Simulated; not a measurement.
# MgSnNi2, revPBE with spin-orbit coupling: a self-consistent calculation at fixed positions

Program: an electronic-structure code (development build), plane waves with its own PAW datasets. The cell is a crystal's, with a point defect. It was generated, and needn't be a real material.

## Input

Lengths are in Å, energies in eV and positions fractional. Keys for the starting density, mixing and convergence are left out.

```yaml
crystal:
  lattice:
    - [0.03316, 3.088457, 3.053426]
    - [3.10925, -0.028749, 3.115335]
    - [3.068696, 3.109812, 0.011806]
  atoms:
    - { symbol: Mg, position: [0.485542, 0.475968, 0.502403] }
    - { symbol: Sn, position: [0.010383, 0.024889, 0.99396] }
    - { symbol: Ni, position: [0.234347, 0.290594, 0.247858], spin: 2, spin_axis: [0.70238, 0.71179, 0.0027] }
    - { symbol: Ni, position: [0.814055, 0.658008, 0.825089], spin: 2, spin_axis: [0.70238, 0.71179, 0.0027] }
kpoints:
  mp_grid: { grid: [5, 5, 5], shift: [0.5, 0.5, 0.5] }
magnetization:
  noncollinear: true
  spin_orbit: true
scf:
  occupations: { method: fermi_dirac }
hamiltonian:
  pseudopotentials: { kind: paw_fr }
  xc: revpbe
basis:
  ecutwfc: 420
```

## Result

- Free energy: -19645.7895 eV per cell, -4911.4474 eV per atom (its zero depends on the PAW datasets)
- Energy extrapolated to zero smearing: -19645.7520 eV per cell
- Valence electrons: 60
- k-points at the start of the run: 125
- Spin: spinor wavefunctions, with every site's spin moment under 0.01 μB

Electrons near each atom are the smooth valence density's integral over a sphere (radii in Å: Mg 1.40, Sn 1.40, Ni 1.38). The spheres may overlap, only waves up to 11 Å⁻¹ are summed, and the values aren't ionic charges.

| Atom | Electrons |
|---|---|
| Mg 1 | 9.35 |
| Sn 2 | 12.53 |
| Ni 3 | 17.72 |
| Ni 4 | 17.84 |

Long-wave Fourier components of the smooth valence density, as its integral over the cell times exp(-iG·r), in electrons:

| h k l | d, Å | Re | Im |
|---|---|---|---|
| 0 1 0 | 3.616 | -10.2 | -4.56 |
| 1 1 1 | 3.572 | -0.48 | -2.96 |
| 0 0 1 | 3.553 | 8.55 | -1.15 |
| 1 0 0 | 3.521 | 8.84 | -2.41 |
| 1 0 1 | 3.113 | -7.05 | 9.49 |
| 1 1 0 | 3.078 | -12.2 | -0.37 |
| 0 1 1 | 3.072 | -11.8 | 1.83 |
| 0 1 -1 | 2.207 | 28.3 | 6.68 |
| 1 2 1 | 2.201 | 32.4 | -0.92 |
| 1 -1 0 | 2.189 | 28.6 | -5.29 |
| 1 1 2 | 2.184 | 30.9 | -8.84 |
| 2 1 1 | 2.171 | 31.0 | -7.25 |
| 1 0 -1 | 2.148 | 33.7 | 1.75 |
| 1 -1 1 | 1.887 | 12.7 | -7.14 |

This state isn't known to be the ground state.
